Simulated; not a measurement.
# V2Al2O8, a composed functional: a self-consistent calculation at fixed positions

Program: an electronic-structure code (development build), plane waves with its own PAW datasets. The cell is a known structure type with other elements put in, at an estimated volume. It was generated, and needn't be a real material.

## Input

Lengths are in Å, energies in eV and positions fractional. Keys for the starting density, mixing and convergence are left out.

```yaml
crystal:
  lattice:
    - [0.0, 3.751461, 0.0]
    - [6.02807, -1.875731, 0.0]
    - [1.95223, 0.0, -6.102423]
  atoms:
    - { symbol: V, position: [0.1055, 0.211, 0.7673] }
    - { symbol: V, position: [0.8945, 0.789, 0.2327] }
    - { symbol: Al, position: [0.1996, 0.3992, 0.1824] }
    - { symbol: Al, position: [0.8004, 0.6008, 0.8176] }
    - { symbol: O, position: [0.141, 0.282, 0.474] }
    - { symbol: O, position: [0.859, 0.718, 0.526] }
    - { symbol: O, position: [0.262, 0.524, 0.86] }
    - { symbol: O, position: [0.738, 0.476, 0.14] }
    - { symbol: O, position: [0.058, 0.116, 0.134] }
    - { symbol: O, position: [0.942, 0.884, 0.866] }
    - { symbol: O, position: [0.64, 0.28, 0.8] }
    - { symbol: O, position: [0.36, 0.72, 0.2] }
kpoints:
  mp_grid: { grid: [5, 3, 3], shift: [0.5, 0.0, 0.0] }
magnetization:
  spin_polarized: false
scf:
  occupations: { method: fermi_dirac, width: 0.024 }
  lower_state_search: "off"
hamiltonian:
  pseudopotentials: { kind: paw }
  xc:
    exchange: { pbe: { weight: 1.0, kappa: 0.636, mu: 0.1193 } }
    correlation: pbe
basis:
  ecutwfc: 420
```

## Result

- Free energy: -11281.4667 eV per cell, -940.1222 eV per atom (its zero depends on the PAW datasets)
- Energy extrapolated to zero smearing: -11281.4667 eV per cell
- Valence electrons: 80
- k-points at the start of the run: 23
- Spin: not polarised

Electrons near each atom are the smooth valence density's integral over a sphere (radii in Å: V 1.40, Al 1.40, O 0.95). The spheres may overlap, only waves up to 11 Å⁻¹ are summed, and the values aren't ionic charges.

| Atom | Electrons |
|---|---|
| V 1 | 13.08 |
| V 2 | 13.08 |
| Al 3 | 3.93 |
| Al 4 | 3.93 |
| O 5 | 5.65 |
| O 6 | 5.65 |
| O 7 | 5.76 |
| O 8 | 5.76 |
| O 9 | 5.67 |
| O 10 | 5.67 |
| O 11 | 5.67 |
| O 12 | 5.67 |

Long-wave Fourier components of the smooth valence density, as the integral over the cell of the density times exp(-iG·r), in electrons:

| h k l | d, Å | Re | Im |
|---|---|---|---|
| 0 0 1 | 6.102 | 11.0 | 0.00 |
| 0 1 0 | 5.741 | -4.57 | 0.00 |
| 0 1 1 | 5.013 | 20.0 | 0.00 |
| 0 1 -1 | 3.662 | -18.4 | 0.00 |
| 1 0 0 | 3.566 | 23.0 | 0.00 |
| 1 -1 0 | 3.566 | 23.0 | 0.00 |
| 1 0 1 | 3.214 | 5.43 | 0.00 |
| 1 -1 -1 | 3.214 | 5.43 | 0.00 |
| 0 1 2 | 3.116 | 0.88 | 0.00 |
| 0 0 2 | 3.051 | -17.9 | 0.00 |
| 0 2 1 | 2.969 | 11.4 | 0.00 |
| 1 -1 1 | 2.959 | -6.73 | 0.00 |
| 1 0 -1 | 2.959 | -6.73 | 0.00 |
| 0 2 0 | 2.871 | -20.2 | 0.00 |

This state isn't known to be the ground state.
